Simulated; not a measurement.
# Gd2Pd2Zn2O6, a composed functional: a self-consistent calculation at fixed positions

Program: an electronic-structure code (development build), plane waves with its own PAW datasets. The cell is a slab in vacuum. It was generated, and needn't be a real material.

## Input

Lengths are in Å, energies in eV and positions fractional. Keys for the starting density, mixing and convergence are left out.

```yaml
crystal:
  lattice:
    - [6.946541, 0.0, 0.0]
    - [1.544422, -6.266277, 0.0]
    - [0.0, 0.0, 20.25033206]
  atoms:
    - { symbol: Gd, position: [0.918034, 0.281138, 0.4197462] }
    - { symbol: Gd, position: [0.097579, 0.563692, 0.55076587] }
    - { symbol: Pd, position: [0.219371, 0.958727, 0.49112278] }
    - { symbol: Pd, position: [0.791788, 0.906157, 0.48898739] }
    - { symbol: Zn, position: [0.594978, 0.555323, 0.54969349] }
    - { symbol: Zn, position: [0.432991, 0.278998, 0.42364701] }
    - { symbol: O, position: [0.883506, 0.622793, 0.45403435] }
    - { symbol: O, position: [0.145884, 0.219249, 0.51591251] }
    - { symbol: O, position: [0.827499, 0.848503, 0.56935171] }
    - { symbol: O, position: [0.226827, 0.862467, 0.5802538] }
    - { symbol: O, position: [0.743609, 0.198071, 0.51558416] }
    - { symbol: O, position: [0.281669, 0.671232, 0.45539345] }
kpoints:
  mp_grid: { grid: [3, 3, 1], shift: [0.0, 0.0, 0.0] }
magnetization:
  spin_polarized: false
scf:
  occupations: { method: fermi_dirac }
  lower_state_search: "off"
hamiltonian:
  pseudopotentials: { kind: paw }
  xc: { exchange: { pbe: 0.1, rpbe: 0.9 }, correlation: vwn5 }
efield:
  axis: 3
  dipole_correction: true
  amplitude: 0.08
basis:
  ecutwfc: 420
```

## Result

- Free energy: -43055.6242 eV per cell, -3587.9687 eV per atom (its zero depends on the PAW datasets)
- Energy extrapolated to zero smearing: -43055.2677 eV per cell
- Valence electrons: 132
- k-points at the start of the run: 5
- Spin: not polarised

Electrons near each atom are the smooth valence density's integral over a sphere (radii in Å: Gd 1.40, Pd 1.40, Zn 1.40, O 0.95). The spheres may overlap, only waves up to 11 Å⁻¹ are summed, and the values aren't ionic charges.

| Atom | Electrons |
|---|---|
| Gd 1 | 15.86 |
| Gd 2 | 15.85 |
| Pd 3 | 18.21 |
| Pd 4 | 18.33 |
| Zn 5 | 10.70 |
| Zn 6 | 10.84 |
| O 7 | 5.68 |
| O 8 | 5.82 |
| O 9 | 5.75 |
| O 10 | 5.53 |
| O 11 | 5.59 |
| O 12 | 5.55 |

Long-wave Fourier components of the smooth valence density, as its integral over the cell times exp(-iG·r), in electrons:

| h k l | d, Å | Re | Im |
|---|---|---|---|
| 0 0 1 | 20.250 | -124 | -3.77 |
| 0 0 2 | 10.125 | 101 | 5.77 |
| 0 0 3 | 6.750 | -70.3 | -5.15 |
| 1 0 0 | 6.745 | 24.4 | -1.22 |
| 1 0 1 | 6.399 | -20.3 | 1.09 |
| 1 0 -1 | 6.399 | -25.5 | 1.26 |
| 0 1 0 | 6.266 | 2.99 | 4.11 |
| 0 1 1 | 5.986 | -18.6 | -6.55 |
| 0 1 -1 | 5.986 | 10.4 | -4.04 |
| 1 0 2 | 5.613 | 14.7 | -1.01 |
| 1 0 -2 | 5.613 | 23.3 | -1.08 |
| 0 1 2 | 5.328 | 31.6 | 11.4 |
| 0 1 -2 | 5.328 | -17.2 | 5.15 |
| 1 1 0 | 5.261 | 5.84 | 2.72 |

This state isn't known to be the ground state.
